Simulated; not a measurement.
# Sr3As3Na3, a composed functional: a self-consistent calculation at fixed positions

Program: an electronic-structure code (development build), plane waves with its own PAW datasets. The cell matches entry 8104016 of the Crystallography Open Database, at 1.016 times its volume per atom.

## Input

Lengths are in Å, energies in eV and positions fractional. Keys for the starting density, mixing and convergence are left out.

```yaml
crystal:
  lattice:
    - [3.935828, 6.817052, 0.0]
    - [-3.935828, 6.817052, 0.0]
    - [0.0, 0.0, 4.609982]
  atoms:
    - { symbol: Sr, position: [0.58365, 0.41635, 0.5] }
    - { symbol: Sr, position: [0.41635, 0.0, 0.5] }
    - { symbol: Sr, position: [0.0, 0.58365, 0.5] }
    - { symbol: As, position: [0.0, 0.0, 0.5] }
    - { symbol: As, position: [0.33333, 0.33334, 0.0] }
    - { symbol: As, position: [0.66667, 0.66666, 0.0] }
    - { symbol: Na, position: [0.24098, 0.75902, 0.0] }
    - { symbol: Na, position: [0.75902, 0.0, 0.0] }
    - { symbol: Na, position: [0.0, 0.24098, 0.0] }
kpoints:
  mp_grid: { grid: [2, 2, 2], shift: [0, 0, 0] }
magnetization:
  spin_polarized: false
scf:
  occupations: { method: fermi_dirac }
hamiltonian:
  pseudopotentials: { kind: paw }
  xc:
    exchange: hjs_pbesol
    correlation: pbesol
    exx: { coeff: 0.292, omega: 0.211 }
basis:
  ecutwfc: 420
```

## Result

The hybrid ran on the mesh above. Its free energy and density were then corrected to a 3×3×4 mesh, by adding the change that a PBEsol run showed between the two meshes.

- Free energy: -29470.4220 eV per cell, -3274.4913 eV per atom (its zero depends on the PAW datasets)
- Valence electrons: 102
- k-points at the start of the run: 4
- Spin: not polarised

Electrons near each atom are the smooth valence density's integral over a sphere (radii in Å: Sr 1.40, As 1.40, Na 1.40). The spheres may overlap, only waves up to 11 Å⁻¹ are summed, and the values aren't ionic charges.

| Atom | Electrons |
|---|---|
| Sr 1 | 7.99 |
| Sr 2 | 7.99 |
| Sr 3 | 7.99 |
| As 4 | 14.03 |
| As 5 | 14.04 |
| As 6 | 14.04 |
| Na 7 | 8.35 |
| Na 8 | 8.35 |
| Na 9 | 8.35 |

Long-wave Fourier components of the smooth valence density, as its integral over the cell times exp(-iG·r), in electrons:

| h k l | d, Å | Re | Im |
|---|---|---|---|
| 0 1 0 | 6.817 | 3.22 | 0.00 |
| 1 0 0 | 6.817 | 3.22 | 0.00 |
| 1 1 0 | 6.817 | 3.22 | 0.00 |
| 0 0 1 | 4.610 | 15.5 | 0.00 |
| 1 2 0 | 3.936 | 21.9 | 2.51 |
| 2 1 0 | 3.936 | 21.9 | -2.51 |
| 1 -1 0 | 3.936 | 21.9 | 2.51 |
| 0 1 1 | 3.819 | -11.0 | 0.00 |
| 0 1 -1 | 3.819 | -11.0 | 0.00 |
| 1 0 1 | 3.819 | -11.0 | 0.00 |
| 1 0 -1 | 3.819 | -11.0 | 0.00 |
| 1 1 1 | 3.819 | -11.0 | 0.00 |
| 1 1 -1 | 3.819 | -11.0 | 0.00 |
| 0 2 0 | 3.409 | 3.66 | 0.00 |

This state isn't known to be the ground state.
